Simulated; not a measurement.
# CrO2H, HSE06: a self-consistent calculation at fixed positions

Program: an electronic-structure code (development build), plane waves with its own PAW datasets. The cell matches entry 9012135 of the Crystallography Open Database, at 1.039 times its volume per atom.

## Input

Lengths are in Å, energies in eV and positions fractional. Keys for the starting density, mixing and convergence are left out.

```yaml
crystal:
  lattice:
    - [1.50861582, 0.87099648, 4.51386564]
    - [-1.50861582, 0.87099648, 4.51386564]
    - [0.0, -1.74200309, 4.51386564]
  atoms:
    - { symbol: Cr, position: [0.0, 0.0, 0.0], spin: 3.0 }
    - { symbol: O, position: [0.6075, 0.6075, 0.6075] }
    - { symbol: O, position: [0.4246, 0.4246, 0.4246] }
    - { symbol: H, position: [0.4903, 0.4903, 0.4903] }
kpoints:
  mp_grid: { grid: [4, 4, 4], shift: [0, 0, 0] }
magnetization:
  spin_polarized: true
scf:
  occupations: { method: fermi_dirac }
hamiltonian:
  pseudopotentials: { kind: paw }
  xc: hse06
basis:
  ecutwfc: 420
```

## Result

The hybrid ran on the mesh above. Its free energy and density were then corrected to a 7×7×7 mesh, by adding the change that a PBE run showed between the two meshes.

- Free energy: -4528.8788 eV per cell, -1132.2197 eV per atom (its zero depends on the PAW datasets)
- Valence electrons: 27
- k-points at the start of the run: 13
- Spin: collinear
- Total spin moment of the cell: about 3.0 μB

Electrons near each atom are the smooth valence density's integral over a sphere (radii in Å: Cr 1.40, O 0.95, H 0.66). The spheres may overlap, only waves up to 11 Å⁻¹ are summed, and the values aren't ionic charges. The spin moments are the program's own, from other spheres that don't overlap.

| Atom | Electrons | Spin moment, μB |
|---|---|---|
| Cr 1 | 13.93 | 2.42 |
| O 2 | 5.85 | 0.01 |
| O 3 | 5.99 | 0.00 |
| H 4 | 1.30 | 0.00 |

Long-wave Fourier components of the smooth valence density, as the integral over the cell of the density times exp(-iG·r), in electrons:

| h k l | d, Å | Re | Im |
|---|---|---|---|
| 1 1 1 | 4.514 | 12.1 | -0.65 |
| 0 0 1 | 2.566 | 1.11 | 0.68 |
| 0 1 0 | 2.566 | 1.11 | 0.68 |
| 1 0 0 | 2.566 | 1.11 | 0.68 |
| 1 1 0 | 2.438 | 11.5 | -0.60 |
| 0 1 1 | 2.438 | 11.5 | -0.60 |
| 1 0 1 | 2.438 | 11.5 | -0.60 |
| 2 2 2 | 2.257 | 2.19 | 4.04 |
| 1 2 1 | 2.068 | 3.30 | 1.81 |
| 1 1 2 | 2.068 | 3.30 | 1.81 |
| 2 1 1 | 2.068 | 3.30 | 1.81 |
| 1 2 2 | 1.881 | 10.6 | -2.74 |
| 2 2 1 | 1.881 | 10.6 | -2.74 |
| 2 1 2 | 1.881 | 10.6 | -2.74 |

This state isn't known to be the ground state. The atoms' spin moments are those before the correction to the finer mesh. A hybrid can settle in a wrong state on a partly filled d or f shell, so these values are doubtful.
